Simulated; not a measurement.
# Co4P4, a composed functional: a self-consistent calculation at fixed positions

Program: an electronic-structure code (development build), plane waves with its own PAW datasets. The cell is a known structure type with other elements put in, at an estimated volume. It was generated, and needn't be a real material.

## Input

Lengths are in Å, energies in eV and positions fractional. Keys for the starting density, mixing and convergence are left out.

```yaml
crystal:
  lattice:
    - [5.09169913, 0.0, 0.0]
    - [0.0, 3.24634497, 0.0]
    - [0.0, 0.0, 5.68684564]
  atoms:
    - { symbol: Co, position: [0.0015, 0.25, 0.2007] }
    - { symbol: Co, position: [0.4985, 0.75, 0.7007] }
    - { symbol: Co, position: [0.5015, 0.25, 0.2993] }
    - { symbol: Co, position: [0.9985, 0.75, 0.7993] }
    - { symbol: P, position: [0.1926, 0.25, 0.5775] }
    - { symbol: P, position: [0.3074, 0.75, 0.0775] }
    - { symbol: P, position: [0.6926, 0.25, 0.9225] }
    - { symbol: P, position: [0.8074, 0.75, 0.4225] }
kpoints:
  mp_grid: { grid: [4, 6, 3], shift: [0.0, 0.0, 0.0] }
magnetization:
  spin_polarized: false
scf:
  occupations: { method: fermi_dirac }
  lower_state_search: "off"
hamiltonian:
  pseudopotentials: { kind: paw }
  xc:
    exchange: { pbe: { weight: 1.0, kappa: 1.265, mu: 0.1795 } }
    correlation: pbesol
basis:
  ecutwfc: 420
```

## Result

- Free energy: -23487.0467 eV per cell, -2935.8808 eV per atom (its zero depends on the PAW datasets)
- Energy extrapolated to zero smearing: -23486.9713 eV per cell
- Valence electrons: 88
- k-points at the start of the run: 24
- Spin: not polarised

Electrons near each atom are the smooth valence density's integral over a sphere (radii in Å: Co 1.39, P 1.39). The spheres may overlap, only waves up to 11 Å⁻¹ are summed, and the values aren't ionic charges.

| Atom | Electrons |
|---|---|
| Co 1 | 17.44 |
| Co 2 | 17.44 |
| Co 3 | 17.44 |
| Co 4 | 17.44 |
| P 5 | 4.99 |
| P 6 | 4.99 |
| P 7 | 4.99 |
| P 8 | 4.99 |

Long-wave Fourier components of the smooth valence density, as its integral over the cell times exp(-iG·r), in electrons:

| h k l | d, Å | Re | Im |
|---|---|---|---|
| 1 0 1 | 3.793 | 13.8 | 0.00 |
| 1 0 -1 | 3.793 | 13.8 | 0.00 |
| 0 0 2 | 2.843 | -36.6 | 0.00 |
| 0 1 1 | 2.819 | -43.7 | 0.00 |
| 0 1 -1 | 2.819 | 43.7 | 0.00 |
| 2 0 0 | 2.546 | 42.6 | 0.00 |
| 1 0 2 | 2.482 | -3.37 | 0.00 |
| 1 0 -2 | 2.482 | 3.37 | 0.00 |
| 1 1 1 | 2.466 | 3.18 | 0.00 |
| 1 1 -1 | 2.466 | 3.18 | 0.00 |
| 1 -1 1 | 2.466 | -3.18 | 0.00 |
| 1 -1 -1 | 2.466 | -3.18 | 0.00 |
| 2 0 1 | 2.324 | 0.29 | 0.00 |
| 2 0 -1 | 2.324 | -0.29 | 0.00 |

This state isn't known to be the ground state.
